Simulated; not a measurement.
# F6FeNb, r2SCAN: a self-consistent calculation at fixed positions

Program: an electronic-structure code (development build), plane waves with its own PAW datasets. The cell is strained, with displaced atoms. It was generated, and needn't be a real material.

## Input

Lengths are in Å, energies in eV and positions fractional. Keys for the starting density, mixing and convergence are left out.

```yaml
crystal:
  lattice:
    - [5.350489, 0.014537, -0.001699]
    - [-2.662655, 4.598637, 0.012913]
    - [-2.672518, 1.540089, 4.607414]
  atoms:
    - { symbol: F, position: [0.354501, 0.283413, 0.244984] }
    - { symbol: F, position: [0.754866, 0.82357, 0.267165] }
    - { symbol: F, position: [0.182218, 0.64245, 0.239283] }
    - { symbol: F, position: [0.63819, 0.728346, 0.74175] }
    - { symbol: F, position: [0.267342, 0.152193, 0.742886] }
    - { symbol: F, position: [0.838099, 0.337314, 0.743111] }
    - { symbol: Fe, position: [0.028282, 0.007418, 0.9893] }
    - { symbol: Nb, position: [0.479392, 0.495034, 0.48726] }
kpoints:
  mp_grid: { grid: [4, 4, 4], shift: [0.5, 0.5, 0.5] }
magnetization:
  spin_polarized: false
scf:
  occupations: { method: fermi_dirac }
  lower_state_search: "off"
hamiltonian:
  pseudopotentials: { kind: paw }
  xc: r2scan
basis:
  ecutwfc: 500
```

## Result

- Free energy: -13910.9011 eV per cell, -1738.8626 eV per atom (its zero depends on the PAW datasets)
- Energy extrapolated to zero smearing: -13910.8093 eV per cell
- Valence electrons: 71
- k-points at the start of the run: 32
- Spin: not polarised

Electrons near each atom are the smooth valence density's integral over a sphere (radii in Å: F 0.96, Fe 1.40, Nb 1.40). The spheres may overlap, only waves up to 11 Å⁻¹ are summed, and the values aren't ionic charges.

| Atom | Electrons |
|---|---|
| F 1 | 6.83 |
| F 2 | 6.77 |
| F 3 | 6.87 |
| F 4 | 6.77 |
| F 5 | 6.82 |
| F 6 | 6.76 |
| Fe 7 | 15.55 |
| Nb 8 | 12.59 |

Long-wave Fourier components of the smooth valence density, as its integral over the cell times exp(-iG·r), in electrons:

| h k l | d, Å | Re | Im |
|---|---|---|---|
| 0 0 1 | 4.603 | 3.35 | 0.29 |
| 1 0 0 | 4.399 | 1.73 | -3.89 |
| 1 -1 -1 | 4.382 | 0.85 | -1.38 |
| 0 1 0 | 4.362 | 1.43 | -0.79 |
| 1 0 -1 | 3.846 | 28.6 | -3.71 |
| 0 1 1 | 3.841 | 28.5 | 2.65 |
| 1 -1 0 | 3.831 | 29.4 | -0.15 |
| 1 0 1 | 2.772 | 9.96 | -1.41 |
| 1 -1 -2 | 2.769 | 9.60 | -4.84 |
| 0 1 -1 | 2.755 | 9.17 | -3.42 |
| 2 -1 -1 | 2.675 | 2.57 | 0.91 |
| 1 1 0 | 2.669 | 5.04 | -1.43 |
| 1 -2 -1 | 2.657 | 3.08 | -1.12 |
| 0 1 2 | 2.374 | 6.21 | 0.86 |

This state isn't known to be the ground state.
